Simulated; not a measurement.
# Au2I6Cs2, r2SCAN: a self-consistent calculation at fixed positions

Program: an electronic-structure code (development build), plane waves with its own PAW datasets. The cell is a known structure type with other elements put in, at an estimated volume, with no exact symmetry. It was generated, and needn't be a real material.

## Input

Lengths are in Å, energies in eV and positions fractional. Keys for the starting density, mixing and convergence are left out.

```yaml
crystal:
  lattice:
    - [-0.01392769, 8.03167833, -0.01007544]
    - [7.99729486, -0.01392769, 0.05434679]
    - [3.95201919, 4.0162278, -5.83024809]
  atoms:
    - { symbol: Au, position: [0.96865, 0.028484, 0.026096] }
    - { symbol: Au, position: [0.558588, 0.544078, 0.928236] }
    - { symbol: I, position: [0.223027, 0.220842, 0.011579] }
    - { symbol: I, position: [0.237637, 0.757986, 0.000663] }
    - { symbol: I, position: [0.738809, 0.754829, 0.081794] }
    - { symbol: I, position: [0.746697, 0.203175, 0.037681] }
    - { symbol: I, position: [0.715507, 0.703002, 0.574747] }
    - { symbol: I, position: [0.247498, 0.253852, 0.468666] }
    - { symbol: Cs, position: [0.755921, 0.204077, 0.531092] }
    - { symbol: Cs, position: [0.222214, 0.791433, 0.490323] }
kpoints:
  mp_grid: { grid: [3, 3, 3], shift: [0.0, 0.5, 0.0] }
magnetization:
  spin_polarized: false
scf:
  occupations: { method: methfessel_paxton, width: 0.0946 }
  lower_state_search: "off"
hamiltonian:
  pseudopotentials: { kind: paw }
  xc: r2scan
basis:
  ecutwfc: 500
```

## Result

- Free energy: -82869.9395 eV per cell, -8286.9939 eV per atom (its zero depends on the PAW datasets)
- Energy extrapolated to zero smearing: -82869.9395 eV per cell
- Valence electrons: 158
- k-points at the start of the run: 14
- Spin: not polarised

Electrons near each atom are the smooth valence density's integral over a sphere (radii in Å: Au 1.40, I 1.40, Cs 1.40). The spheres may overlap, only waves up to 11 Å⁻¹ are summed, and the values aren't ionic charges.

| Atom | Electrons |
|---|---|
| Au 1 | 18.25 |
| Au 2 | 18.28 |
| I 3 | 15.20 |
| I 4 | 15.07 |
| I 5 | 15.16 |
| I 6 | 15.38 |
| I 7 | 15.76 |
| I 8 | 15.10 |
| Cs 9 | 6.68 |
| Cs 10 | 6.68 |

Long-wave Fourier components of the smooth valence density, as the integral over the cell of the density times exp(-iG·r), in electrons:

| h k l | d, Å | Re | Im |
|---|---|---|---|
| 0 1 0 | 6.645 | 7.65 | 1.90 |
| 1 0 1 | 6.630 | 2.10 | -2.42 |
| 1 0 0 | 6.615 | 1.57 | 9.22 |
| 0 1 1 | 6.561 | 3.15 | -10.5 |
| 0 0 1 | 5.852 | 46.9 | -2.57 |
| 1 -1 0 | 5.677 | 49.1 | 6.61 |
| 1 1 1 | 5.657 | 50.3 | 1.65 |
| 1 -1 1 | 4.098 | 13.3 | 10.2 |
| 1 1 0 | 4.083 | 11.6 | -14.4 |
| 1 -1 -1 | 4.052 | 7.24 | 4.96 |
| 1 1 2 | 4.051 | 19.4 | 5.47 |
| 2 0 1 | 4.016 | 12.7 | 3.99 |
| 0 2 1 | 3.998 | 13.2 | -5.35 |
| 0 1 -1 | 3.525 | 14.7 | 12.1 |

This state isn't known to be the ground state.
